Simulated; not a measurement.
# Au3Ga3Mg3, a composed functional: a self-consistent calculation at fixed positions

Program: an electronic-structure code (development build), plane waves with its own PAW datasets. The cell is strained, with displaced atoms. It was generated, and needn't be a real material.

## Input

Lengths are in Å, energies in eV and positions fractional. Keys for the starting density, mixing and convergence are left out.

```yaml
crystal:
  lattice:
    - [7.278272, -0.046828, -0.017202]
    - [-3.67969, 6.297912, 0.301507]
    - [-0.007876, 0.154866, 3.36368]
  atoms:
    - { symbol: Au, position: [0.041558, 0.994926, 0.026823] }
    - { symbol: Au, position: [0.352408, 0.658217, 0.531389] }
    - { symbol: Au, position: [0.61248, 0.314369, 0.466876] }
    - { symbol: Ga, position: [0.244738, 0.000772, 0.54003] }
    - { symbol: Ga, position: [0.723253, 0.717686, 0.52537] }
    - { symbol: Ga, position: [0.010915, 0.306465, 0.495875] }
    - { symbol: Mg, position: [0.622682, 0.020052, 0.042389] }
    - { symbol: Mg, position: [0.392353, 0.385386, 0.072214] }
    - { symbol: Mg, position: [0.01917, 0.626759, 0.050449] }
kpoints:
  mp_grid: { grid: [3, 3, 5], shift: [0.5, 0.0, 0.0] }
magnetization:
  spin_polarized: false
scf:
  occupations: { method: fermi_dirac, width: 0.012 }
  lower_state_search: "off"
hamiltonian:
  pseudopotentials: { kind: paw }
  xc: { exchange: { rpbe: 0.86, b88: 0.14 }, correlation: pbe }
basis:
  ecutwfc: 420
```

## Result

- Free energy: -56649.6396 eV per cell, -6294.4044 eV per atom (its zero depends on the PAW datasets)
- Energy extrapolated to zero smearing: -56649.6394 eV per cell
- Valence electrons: 126
- k-points at the start of the run: 23
- Spin: not polarised

Electrons near each atom are the smooth valence density's integral over a sphere (radii in Å: Au 1.40, Ga 1.40, Mg 1.40). The spheres may overlap, only waves up to 11 Å⁻¹ are summed, and the values aren't ionic charges.

| Atom | Electrons |
|---|---|
| Au 1 | 18.31 |
| Au 2 | 18.05 |
| Au 3 | 18.09 |
| Ga 4 | 12.84 |
| Ga 5 | 12.14 |
| Ga 6 | 12.06 |
| Mg 7 | 8.98 |
| Mg 8 | 9.41 |
| Mg 9 | 9.08 |

Long-wave Fourier components of the smooth valence density, as its integral over the cell times exp(-iG·r), in electrons:

| h k l | d, Å | Re | Im |
|---|---|---|---|
| 1 -1 0 | 6.325 | 9.00 | -6.65 |
| 1 0 0 | 6.256 | -1.08 | -8.33 |
| 0 1 0 | 6.254 | 2.17 | -1.05 |
| 2 -1 0 | 3.639 | 10.9 | -1.08 |
| 1 -2 0 | 3.638 | 18.1 | -14.8 |
| 1 1 0 | 3.598 | 17.4 | -0.97 |
| 0 0 1 | 3.353 | -20.1 | -6.22 |
| 2 -2 0 | 3.163 | -6.37 | -14.7 |
| 2 0 0 | 3.128 | 8.96 | -13.2 |
| 0 2 0 | 3.127 | 0.23 | -1.09 |
| 0 1 1 | 3.076 | 9.58 | 2.69 |
| 1 -1 -1 | 3.026 | 10.4 | -3.00 |
| 1 0 1 | 3.010 | 18.6 | -0.97 |
| 1 0 -1 | 2.904 | 12.4 | -0.49 |

This state isn't known to be the ground state.
